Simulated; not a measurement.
# As4, r2SCAN: a self-consistent calculation at fixed positions

Program: an electronic-structure code (development build), plane waves with its own PAW datasets. The cell is a known structure type with other elements put in, at an estimated volume. It was generated, and needn't be a real material.

## Input

Lengths are in Å, energies in eV and positions fractional. Keys for the starting density, mixing and convergence are left out.

```yaml
crystal:
  lattice:
    - [-3.477865, 0.0, 0.0]
    - [0.0, -4.60213, 0.0]
    - [1.738933, 0.0, 5.516251]
  atoms:
    - { symbol: As, position: [0.098, 0.91, 0.196] }
    - { symbol: As, position: [0.598, 0.59, 0.196] }
    - { symbol: As, position: [0.902, 0.09, 0.804] }
    - { symbol: As, position: [0.402, 0.41, 0.804] }
kpoints:
  mp_grid: { grid: [5, 4, 3], shift: [0.5, 0.5, 0.5] }
magnetization:
  spin_polarized: false
scf:
  occupations: { method: gaussian, width: 0.0475 }
  lower_state_search: "off"
hamiltonian:
  pseudopotentials: { kind: paw }
  xc: r2scan
basis:
  ecutwfc: 500
```

## Result

- Free energy: -19457.3035 eV per cell, -4864.3259 eV per atom (its zero depends on the PAW datasets)
- Energy extrapolated to zero smearing: -19457.3035 eV per cell
- Valence electrons: 60
- k-points at the start of the run: 16
- Spin: not polarised

Electrons near each atom are the smooth valence density's integral over a sphere (radii in Å: As 1.40). The spheres may overlap, only waves up to 11 Å⁻¹ are summed, and the values aren't ionic charges.

| Atom | Electrons |
|---|---|
| As 1 | 14.43 |
| As 2 | 14.43 |
| As 3 | 14.43 |
| As 4 | 14.43 |

Long-wave Fourier components of the smooth valence density, as its integral over the cell times exp(-iG·r), in electrons:

| h k l | d, Å | Re | Im |
|---|---|---|---|
| 0 0 1 | 5.516 | 17.2 | 0.00 |
| 0 1 1 | 3.534 | 22.2 | 0.00 |
| 0 1 -1 | 3.534 | -22.2 | 0.00 |
| 0 0 2 | 2.758 | -29.5 | 0.00 |
| 1 1 0 | 2.691 | 25.8 | 0.00 |
| 1 -1 0 | 2.691 | 25.8 | 0.00 |
| 1 1 -1 | 2.691 | 25.8 | 0.00 |
| 1 -1 -1 | 2.691 | 25.8 | 0.00 |
| 0 1 2 | 2.366 | 11.5 | 0.00 |
| 0 1 -2 | 2.366 | -11.5 | 0.00 |
| 0 2 0 | 2.301 | 14.0 | 0.00 |
| 1 1 1 | 2.215 | -7.41 | 0.00 |
| 1 1 -2 | 2.215 | -7.41 | 0.00 |
| 1 -1 1 | 2.215 | -7.41 | 0.00 |

This state isn't known to be the ground state.
